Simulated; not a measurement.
# Sn3AsSr2Ag2, a composed functional: a self-consistent calculation at fixed positions

Program: an electronic-structure code (development build), plane waves with its own PAW datasets. The cell is a crystal's, with a point defect. It was generated, and needn't be a real material.

## Input

Lengths are in Å, energies in eV and positions fractional. Keys for the starting density, mixing and convergence are left out.

```yaml
crystal:
  lattice:
    - [4.741081, 0.052803, -0.033631]
    - [2.257598, -10.09794, -0.042619]
    - [0.033263, -0.011931, -4.704876]
  atoms:
    - { symbol: Sn, position: [0.991661, 0.931308, 0.746955] }
    - { symbol: As, position: [0.952948, 0.088317, 0.264575] }
    - { symbol: Sr, position: [0.380391, 0.206998, 0.750284] }
    - { symbol: Sr, position: [0.495098, 0.805206, 0.217361] }
    - { symbol: Sn, position: [0.749946, 0.494721, 0.751917] }
    - { symbol: Sn, position: [0.21877, 0.505115, 0.257309] }
    - { symbol: Ag, position: [0.225044, 0.633403, 0.791773] }
    - { symbol: Ag, position: [0.83499, 0.370843, 0.244389] }
kpoints:
  mp_grid: { grid: [4, 2, 4], shift: [0.5, 0.0, 0.5] }
magnetization:
  spin_polarized: false
scf:
  occupations: { method: fermi_dirac, width: 0.0843 }
  lower_state_search: "off"
hamiltonian:
  pseudopotentials: { kind: paw }
  xc: { exchange: slater, correlation: pbe }
basis:
  ecutwfc: 420
```

## Result

- Free energy: -43820.3092 eV per cell, -5477.5386 eV per atom (its zero depends on the PAW datasets)
- Energy extrapolated to zero smearing: -43820.2589 eV per cell
- Valence electrons: 115
- k-points at the start of the run: 16
- Spin: not polarised

Electrons near each atom are the smooth valence density's integral over a sphere (radii in Å: Sn 1.40, As 1.40, Sr 1.40, Ag 1.40). The spheres may overlap, only waves up to 11 Å⁻¹ are summed, and the values aren't ionic charges.

| Atom | Electrons |
|---|---|
| Sn 1 | 12.18 |
| As 2 | 13.85 |
| Sr 3 | 7.94 |
| Sr 4 | 7.97 |
| Sn 5 | 12.34 |
| Sn 6 | 12.37 |
| Ag 7 | 18.21 |
| Ag 8 | 18.23 |

Long-wave Fourier components of the smooth valence density, as its integral over the cell times exp(-iG·r), in electrons:

| h k l | d, Å | Re | Im |
|---|---|---|---|
| 0 1 0 | 10.122 | -21.4 | -1.95 |
| 0 2 0 | 5.061 | 21.3 | -1.96 |
| 0 0 1 | 4.705 | 4.38 | -1.92 |
| 1 0 0 | 4.638 | 23.5 | -2.48 |
| 1 1 0 | 4.592 | 26.5 | -4.15 |
| 0 1 1 | 4.275 | -23.5 | 3.72 |
| 0 1 -1 | 4.258 | 16.8 | 4.85 |
| 1 -1 0 | 3.920 | -12.0 | 9.85 |
| 1 2 0 | 3.838 | -6.83 | 7.50 |
| 0 2 1 | 3.455 | 13.0 | -1.80 |
| 0 2 -1 | 3.437 | -17.2 | -1.36 |
| 0 3 0 | 3.374 | -3.14 | -2.10 |
| 1 0 1 | 3.324 | 11.4 | -9.56 |
| 1 1 1 | 3.311 | -18.7 | 1.88 |

This state isn't known to be the ground state.
